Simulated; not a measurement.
# Y2Ge2K2S8, a composed functional: a self-consistent calculation at fixed positions

Program: an electronic-structure code (development build), plane waves with its own PAW datasets. The cell is strained, with displaced atoms. It was generated, and needn't be a real material. It carries a charge of -1 e.

## Input

Lengths are in Å, energies in eV and positions fractional. Keys for the starting density, mixing and convergence are left out.

```yaml
crystal:
  lattice:
    - [6.468547, 0.055618, 0.050398]
    - [0.057461, 6.656919, -0.042086]
    - [-2.623918, -0.074998, 8.241007]
  atoms:
    - { symbol: "Y", position: [0.216778, 0.470737, 0.560963] }
    - { symbol: "Y", position: [0.77606, 0.964929, 0.452287] }
    - { symbol: Ge, position: [0.792893, 0.522694, 0.682633] }
    - { symbol: Ge, position: [0.226962, 0.033697, 0.332685] }
    - { symbol: K, position: [0.263736, 0.500203, 0.054837] }
    - { symbol: K, position: [0.725542, 0.991001, 0.949669] }
    - { symbol: S, position: [0.58471, 0.530906, 0.836211] }
    - { symbol: S, position: [0.406137, 0.025935, 0.167326] }
    - { symbol: S, position: [0.029085, 0.772274, 0.724654] }
    - { symbol: S, position: [0.970996, 0.255393, 0.279343] }
    - { symbol: S, position: [0.992728, 0.238158, 0.6904] }
    - { symbol: S, position: [0.025824, 0.763018, 0.296187] }
    - { symbol: S, position: [0.579965, 0.573955, 0.449866] }
    - { symbol: S, position: [0.444792, 0.09024, 0.570448] }
kpoints:
  mp_grid: { grid: [3, 3, 2], shift: [0.5, 0.5, 0.5] }
magnetization:
  spin_polarized: false
scf:
  occupations: { method: gaussian, width: 0.014 }
  lower_state_search: "off"
hamiltonian:
  pseudopotentials: { kind: paw }
  xc: { exchange: b88, correlation: lyp }
total_charge: -1
basis:
  ecutwfc: 420
```

## Result

- Free energy: -26682.0134 eV per cell, -1905.8581 eV per atom (its zero depends on the PAW datasets)
- Energy extrapolated to zero smearing: -26682.0128 eV per cell
- Valence electrons: 117
- k-points at the start of the run: 9
- Spin: not polarised

Electrons near each atom are the smooth valence density's integral over a sphere (radii in Å: Y 1.40, Ge 1.40, K 1.40, S 1.32). The spheres may overlap, only waves up to 11 Å⁻¹ are summed, and the values aren't ionic charges.

| Atom | Electrons |
|---|---|
| Y 1 | 8.86 |
| Y 2 | 8.87 |
| Ge 3 | 13.67 |
| Ge 4 | 13.79 |
| K 5 | 7.82 |
| K 6 | 7.83 |
| S 7 | 5.47 |
| S 8 | 5.52 |
| S 9 | 5.46 |
| S 10 | 5.49 |
| S 11 | 5.49 |
| S 12 | 5.48 |
| S 13 | 5.55 |
| S 14 | 5.53 |

Long-wave Fourier components of the smooth valence density, as the integral over the cell of the density times exp(-iG·r), in electrons:

| h k l | d, Å | Re | Im |
|---|---|---|---|
| 0 0 1 | 8.261 | -24.8 | 1.59 |
| 0 1 0 | 6.656 | 0.86 | -0.43 |
| 1 0 0 | 6.179 | 8.77 | -0.40 |
| 1 0 -1 | 5.846 | 15.1 | -0.61 |
| 0 1 -1 | 5.215 | 1.83 | 27.5 |
| 0 1 1 | 5.151 | -3.90 | -24.4 |
| 1 1 0 | 4.557 | -8.36 | -2.06 |
| 1 -1 0 | 4.500 | 6.38 | -2.59 |
| 1 1 -1 | 4.439 | 6.14 | 10.7 |
| 1 0 1 | 4.367 | -27.7 | 0.96 |
| 1 -1 -1 | 4.347 | -5.58 | 10.6 |
| 0 0 2 | 4.130 | -4.18 | -0.94 |
| 1 0 -2 | 4.028 | -12.6 | 1.89 |
| 1 1 1 | 3.655 | 3.30 | 7.64 |

This state isn't known to be the ground state.
